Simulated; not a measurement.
# Yb2P4Ni4, PBE: a self-consistent calculation at fixed positions

Program: an electronic-structure code (development build), plane waves with its own PAW datasets. The cell matches entry 1538727 of the Crystallography Open Database, at 1.044 times its volume per atom.

## Input

Lengths are in Å, energies in eV and positions fractional. Keys for the starting density, mixing and convergence are left out.

```yaml
crystal:
  lattice:
    - [-1.94455074, 1.94455074, 4.73037216]
    - [1.94455074, -1.94455074, 4.73037216]
    - [3.88910147, 3.88910147, -9.46074433]
  atoms:
    - { symbol: Yb, position: [0.0, 0.0, 0.0] }
    - { symbol: Yb, position: [0.0, 0.0, 0.5] }
    - { symbol: P, position: [0.375, 0.375, 0.0] }
    - { symbol: P, position: [0.375, 0.375, 0.5] }
    - { symbol: P, position: [0.625, 0.625, 0.0] }
    - { symbol: P, position: [0.625, 0.625, 0.5] }
    - { symbol: Ni, position: [0.75, 0.25, 0.25] }
    - { symbol: Ni, position: [0.75, 0.25, 0.75] }
    - { symbol: Ni, position: [0.25, 0.75, 0.25] }
    - { symbol: Ni, position: [0.25, 0.75, 0.75] }
kpoints:
  mp_grid: { grid: [5, 5, 3], shift: [0.5, 0.5, 0.5] }
magnetization:
  spin_polarized: true
scf:
  occupations: { method: fermi_dirac }
hamiltonian:
  pseudopotentials: { kind: paw }
  xc: pbe
total_charge: -1
basis:
  ecutwfc: 420
```

## Result

- Free energy: -53965.3233 eV per cell, -5396.5323 eV per atom (its zero depends on the PAW datasets)
- Energy extrapolated to zero smearing: -53965.2206 eV per cell
- Valence electrons: 141
- k-points at the start of the run: 24
- Spin: collinear, with every site's spin moment under 0.01 μB

Electrons near each atom are the smooth valence density's integral over a sphere (radii in Å: Yb 1.40, P 1.39, Ni 1.38). The spheres may overlap, only waves up to 11 Å⁻¹ are summed, and the values aren't ionic charges.

| Atom | Electrons |
|---|---|
| Yb 1 | 22.22 |
| Yb 2 | 22.22 |
| P 3 | 5.04 |
| P 4 | 5.04 |
| P 5 | 5.04 |
| P 6 | 5.04 |
| Ni 7 | 18.23 |
| Ni 8 | 18.23 |
| Ni 9 | 18.23 |
| Ni 10 | 18.23 |

Long-wave Fourier components of the smooth valence density, as its integral over the cell times exp(-iG·r), in electrons:

| h k l | d, Å | Re | Im |
|---|---|---|---|
| 1 1 -2 | 4.730 | -23.5 | 0.00 |
| 0 1 0 | 3.597 | 29.3 | 0.00 |
| 1 0 -2 | 3.597 | 29.3 | 0.00 |
| 1 0 0 | 3.597 | 29.3 | 0.00 |
| 0 1 -2 | 3.597 | 29.3 | 0.00 |
| 1 -1 0 | 2.750 | -15.4 | 0.00 |
| 0 0 2 | 2.750 | -15.4 | 0.00 |
| 1 2 -2 | 2.450 | 31.5 | 0.00 |
| 1 2 -4 | 2.450 | 31.5 | 0.00 |
| 2 1 -4 | 2.450 | 31.5 | 0.00 |
| 2 1 -2 | 2.450 | 31.5 | 0.00 |
| 0 2 -2 | 2.377 | 75.7 | 0.00 |
| 2 0 -2 | 2.377 | 75.7 | 0.00 |
| 1 1 0 | 2.377 | 75.7 | 0.00 |

This state isn't known to be the ground state.
